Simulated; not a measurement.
# Si2Co2Ho, r2SCAN: a self-consistent calculation at fixed positions

Program: an electronic-structure code (development build), plane waves with its own PAW datasets. The cell is a known structure type with other elements put in, then strained and with its atoms displaced. It was generated, and needn't be a real material.

## Input

Lengths are in Å, energies in eV and positions fractional. Keys for the starting density, mixing and convergence are left out.

```yaml
crystal:
  lattice:
    - [0.03486, 3.839025, 0.031229]
    - [3.891218, 0.03486, -0.021614]
    - [1.990155, 1.897764, -4.839429]
  atoms:
    - { symbol: Si, position: [0.37547, 0.387518, 0.275754] }
    - { symbol: Si, position: [0.645062, 0.662996, 0.798987] }
    - { symbol: Co, position: [0.714531, 0.222639, 0.521948] }
    - { symbol: Co, position: [0.263367, 0.77618, 0.492024] }
    - { symbol: Ho, position: [0.008333, 0.920268, 0.030376] }
kpoints:
  mp_grid: { grid: [5, 5, 4], shift: [0.5, 0.0, 0.5] }
magnetization:
  spin_polarized: false
scf:
  occupations: { method: fermi_dirac, width: 0.013 }
  lower_state_search: standard
hamiltonian:
  pseudopotentials: { kind: paw }
  xc: r2scan
basis:
  ecutwfc: 500
```

## Result

- Free energy: -22870.8821 eV per cell, -4574.1764 eV per atom (its zero depends on the PAW datasets)
- Energy extrapolated to zero smearing: -22870.8764 eV per cell
- Valence electrons: 63
- k-points at the start of the run: 50
- Spin: not polarised

Electrons near each atom are the smooth valence density's integral over a sphere (radii in Å: Si 1.40, Co 1.39, Ho 1.40). The spheres may overlap, only waves up to 11 Å⁻¹ are summed, and the values aren't ionic charges.

| Atom | Electrons |
|---|---|
| Si 1 | 4.22 |
| Si 2 | 3.95 |
| Co 3 | 17.21 |
| Co 4 | 17.14 |
| Ho 5 | 19.10 |

Long-wave Fourier components of the smooth valence density, as its integral over the cell times exp(-iG·r), in electrons:

| h k l | d, Å | Re | Im |
|---|---|---|---|
| 0 0 1 | 4.843 | -12.6 | -2.07 |
| 0 1 1 | 3.624 | 9.89 | 5.88 |
| 0 1 0 | 3.596 | 15.8 | 7.72 |
| 1 0 0 | 3.588 | 8.69 | -0.95 |
| 1 0 1 | 3.549 | 13.7 | -2.81 |
| 1 1 1 | 2.757 | -9.82 | 1.75 |
| 1 -1 0 | 2.708 | -11.7 | -8.01 |
| 0 1 2 | 2.499 | 11.7 | 1.11 |
| 1 0 -1 | 2.491 | 17.9 | 2.34 |
| 0 1 -1 | 2.471 | 3.81 | 7.20 |
| 1 0 2 | 2.451 | 11.7 | -5.13 |
| 0 0 2 | 2.422 | 31.4 | -5.67 |
| 1 1 0 | 2.400 | 30.9 | 6.52 |
| 1 1 2 | 2.393 | 33.2 | 0.30 |

This state isn't known to be the ground state.
